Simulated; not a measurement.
# Cu2O4Cr2, r2SCAN: a self-consistent calculation at fixed positions

Program: an electronic-structure code (development build), plane waves with its own PAW datasets. The cell is disordered. It was generated, and needn't be a real material.

## Input

Lengths are in Å, energies in eV and positions fractional. Keys for the starting density, mixing and convergence are left out.

```yaml
crystal:
  lattice:
    - [3.965175, -0.765825, 0.10762]
    - [-0.208445, 3.819017, 0.883376]
    - [0.985636, -0.330411, 6.00562]
  atoms:
    - { symbol: Cu, position: [0.770159, 0.768384, 0.087185] }
    - { symbol: Cu, position: [0.027571, 0.318169, 0.613833] }
    - { symbol: O, position: [0.508622, 0.175601, 0.956538] }
    - { symbol: O, position: [0.294556, 0.680162, 0.967018] }
    - { symbol: O, position: [0.084955, 0.792285, 0.754164] }
    - { symbol: O, position: [0.800948, 0.242597, 0.237181] }
    - { symbol: Cr, position: [0.608673, 0.728043, 0.61784] }
    - { symbol: Cr, position: [0.241378, 0.944268, 0.321907] }
kpoints:
  mp_grid: { grid: [5, 5, 3], shift: [0.0, 0.5, 0.0] }
magnetization:
  spin_polarized: false
scf:
  occupations: { method: fermi_dirac, width: 0.0222 }
  lower_state_search: "off"
hamiltonian:
  pseudopotentials: { kind: paw }
  xc: r2scan
basis:
  ecutwfc: 500
```

## Result

- Free energy: -22286.4647 eV per cell, -2785.8081 eV per atom (its zero depends on the PAW datasets)
- Energy extrapolated to zero smearing: -22286.4563 eV per cell
- Valence electrons: 90
- k-points at the start of the run: 38
- Spin: not polarised

Electrons near each atom are the smooth valence density's integral over a sphere (radii in Å: Cu 1.40, O 0.95, Cr 1.40). The spheres may overlap, only waves up to 11 Å⁻¹ are summed, and the values aren't ionic charges.

| Atom | Electrons |
|---|---|
| Cu 1 | 18.52 |
| Cu 2 | 18.56 |
| O 3 | 5.43 |
| O 4 | 5.46 |
| O 5 | 5.59 |
| O 6 | 5.47 |
| Cr 7 | 13.17 |
| Cr 8 | 13.09 |

Long-wave Fourier components of the smooth valence density, as the integral over the cell of the density times exp(-iG·r), in electrons:

| h k l | d, Å | Re | Im |
|---|---|---|---|
| 0 0 1 | 5.838 | -1.47 | 2.15 |
| 1 0 0 | 3.814 | 9.55 | 6.90 |
| 0 1 0 | 3.730 | 5.26 | 15.0 |
| 1 0 1 | 3.619 | -5.91 | 15.2 |
| 0 1 1 | 3.504 | 7.89 | 1.03 |
| 1 -1 0 | 3.122 | 4.26 | 7.95 |
| 0 0 2 | 2.919 | 3.01 | -25.4 |
| 1 0 -1 | 2.889 | -13.2 | 6.17 |
| 0 1 -1 | 2.875 | -1.34 | 25.6 |
| 1 -1 1 | 2.774 | -8.92 | -13.3 |
| 1 -1 -1 | 2.733 | 20.1 | -10.5 |
| 1 0 2 | 2.647 | 16.7 | -4.02 |
| 0 1 2 | 2.584 | -0.93 | 15.4 |
| 1 1 1 | 2.451 | 0.89 | 18.5 |

This state isn't known to be the ground state. Spin polarisation was switched off, and a magnetic state may lie much lower.
